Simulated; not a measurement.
# Ca, HSE06: a self-consistent calculation at fixed positions

Program: an electronic-structure code (development build), plane waves with its own PAW datasets. The cell is a known structure type with other elements put in, then strained and with its atoms displaced. It was generated, and needn't be a real material.

## Input

Lengths are in Å, energies in eV and positions fractional. Keys for the starting density, mixing and convergence are left out.

```yaml
crystal:
  lattice:
    - [-0.028968, 3.090107, 2.967606]
    - [2.970424, 0.106859, 2.83178]
    - [2.97648, 2.960336, 0.100803]
  atoms:
    - { symbol: Ca, position: [0.004921, 0.974963, 0.004479] }
kpoints:
  mp_grid: { grid: [3, 4, 4], shift: [0, 0, 0] }
magnetization:
  spin_polarized: false
scf:
  occupations: { method: fermi_dirac }
hamiltonian:
  pseudopotentials: { kind: paw }
  xc: hse06
basis:
  ecutwfc: 420
```

## Result

The hybrid ran on the mesh above. Its free energy and density were then corrected to a 5×6×6 mesh, by adding the change that a PBE run showed between the two meshes.

- Free energy: -1817.5857 eV per cell, -1817.5857 eV per atom (its zero depends on the PAW datasets)
- Valence electrons: 10
- k-points at the start of the run: 26
- Spin: not polarised

Electrons near each atom are the smooth valence density's integral over a sphere (radii in Å: Ca 1.40). The spheres may overlap, only waves up to 11 Å⁻¹ are summed, and the values aren't ionic charges.

| Atom | Electrons |
|---|---|
| Ca 1 | 8.24 |

Long-wave Fourier components of the smooth valence density, as its integral over the cell times exp(-iG·r), in electrons:

| h k l | d, Å | Re | Im |
|---|---|---|---|
| 1 0 0 | 3.502 | 6.12 | -0.19 |
| 1 1 1 | 3.457 | 6.04 | 0.59 |
| 0 0 1 | 3.298 | 5.87 | -0.17 |
| 0 1 0 | 3.288 | 5.79 | 0.92 |
| 0 1 1 | 2.988 | 5.48 | 0.71 |
| 1 0 1 | 2.964 | 5.48 | -0.32 |
| 1 1 0 | 2.842 | 5.27 | 0.67 |
| 2 1 1 | 2.140 | 3.99 | 0.27 |
| 1 -1 0 | 2.112 | 3.86 | -0.74 |
| 1 1 2 | 2.097 | 3.88 | 0.27 |
| 1 0 -1 | 2.071 | 3.82 | -0.01 |
| 1 2 1 | 2.047 | 3.64 | 0.95 |
| 0 1 -1 | 1.973 | 3.49 | 0.66 |
| 2 0 1 | 1.830 | 3.12 | -0.28 |

This state isn't known to be the ground state.
